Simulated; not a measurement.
# Ba2YCu3O7, PBE: a self-consistent calculation at fixed positions

Program: an electronic-structure code (development build), plane waves with its own PAW datasets. The cell is a slab in vacuum. It was generated, and needn't be a real material.

## Input

Lengths are in Å, energies in eV and positions fractional. Keys for the starting density, mixing and convergence are left out.

```yaml
crystal:
  lattice:
    - [12.020637, 0.0, 0.0]
    - [-1.180048, 5.216569, 0.0]
    - [0.0, 0.0, 18.80943993]
  atoms:
    - { symbol: Ba, position: [0.191425, 0.386408, 0.46790402] }
    - { symbol: Ba, position: [0.853483, 0.226124, 0.52025742] }
    - { symbol: "Y", position: [0.539641, 0.079901, 0.55605142] }
    - { symbol: Cu, position: [0.017789, 0.782121, 0.4857046] }
    - { symbol: Cu, position: [0.352727, 0.981608, 0.44386574] }
    - { symbol: Cu, position: [0.689086, 0.652146, 0.54762362] }
    - { symbol: O, position: [0.167479, 0.871742, 0.4676701] }
    - { symbol: O, position: [0.885516, 0.736271, 0.51506476] }
    - { symbol: O, position: [0.395839, 0.720691, 0.50263046] }
    - { symbol: O, position: [0.63507, 0.866674, 0.47068987] }
    - { symbol: O, position: [0.396797, 0.230944, 0.49450019] }
    - { symbol: O, position: [0.655769, 0.341858, 0.47385875] }
    - { symbol: O, position: [0.045648, 0.052207, 0.55613426] }
kpoints:
  mp_grid: { grid: [2, 4, 1], shift: [0.5, 0.5, 0.0] }
magnetization:
  spin_polarized: false
scf:
  occupations: { method: fermi_dirac }
hamiltonian:
  pseudopotentials: { kind: paw }
  xc: pbe
basis:
  ecutwfc: 420
efield:
  axis: 3
  dipole_correction: true
```

## Result

- Free energy: -39587.1643 eV per cell, -3045.1665 eV per atom (its zero depends on the PAW datasets)
- Energy extrapolated to zero smearing: -39586.9784 eV per cell
- Valence electrons: 130
- k-points at the start of the run: 4
- Spin: not polarised

Electrons near each atom are the smooth valence density's integral over a sphere (radii in Å: Ba 1.40, Y 1.40, Cu 1.40, O 0.95). The spheres may overlap, only waves up to 11 Å⁻¹ are summed, and the values aren't ionic charges.

| Atom | Electrons |
|---|---|
| Ba 1 | 7.37 |
| Ba 2 | 7.37 |
| Y 3 | 8.80 |
| Cu 4 | 19.87 |
| Cu 5 | 19.35 |
| Cu 6 | 18.29 |
| O 7 | 5.59 |
| O 8 | 5.66 |
| O 9 | 5.45 |
| O 10 | 5.37 |
| O 11 | 5.67 |
| O 12 | 5.41 |
| O 13 | 5.45 |

Long-wave Fourier components of the smooth valence density, as its integral over the cell times exp(-iG·r), in electrons:

| h k l | d, Å | Re | Im |
|---|---|---|---|
| 0 0 1 | 18.809 | -125 | -0.48 |
| 1 0 0 | 11.724 | -4.40 | 0.93 |
| 1 0 1 | 9.950 | -9.33 | -0.71 |
| 1 0 -1 | 9.950 | 16.1 | -1.35 |
| 0 0 2 | 9.405 | 110 | 1.36 |
| 1 0 2 | 7.336 | 22.8 | 0.72 |
| 1 0 -2 | 7.336 | -24.0 | 1.95 |
| 0 0 3 | 6.270 | -88.7 | -2.75 |
| 2 0 0 | 5.862 | 2.56 | -3.79 |
| 2 0 1 | 5.597 | 3.36 | 5.87 |
| 2 0 -1 | 5.597 | -9.09 | 1.01 |
| 1 0 3 | 5.529 | -34.0 | -1.00 |
| 1 0 -3 | 5.529 | 27.3 | -2.52 |
| 0 1 0 | 5.217 | 22.5 | 25.6 |

This state isn't known to be the ground state.
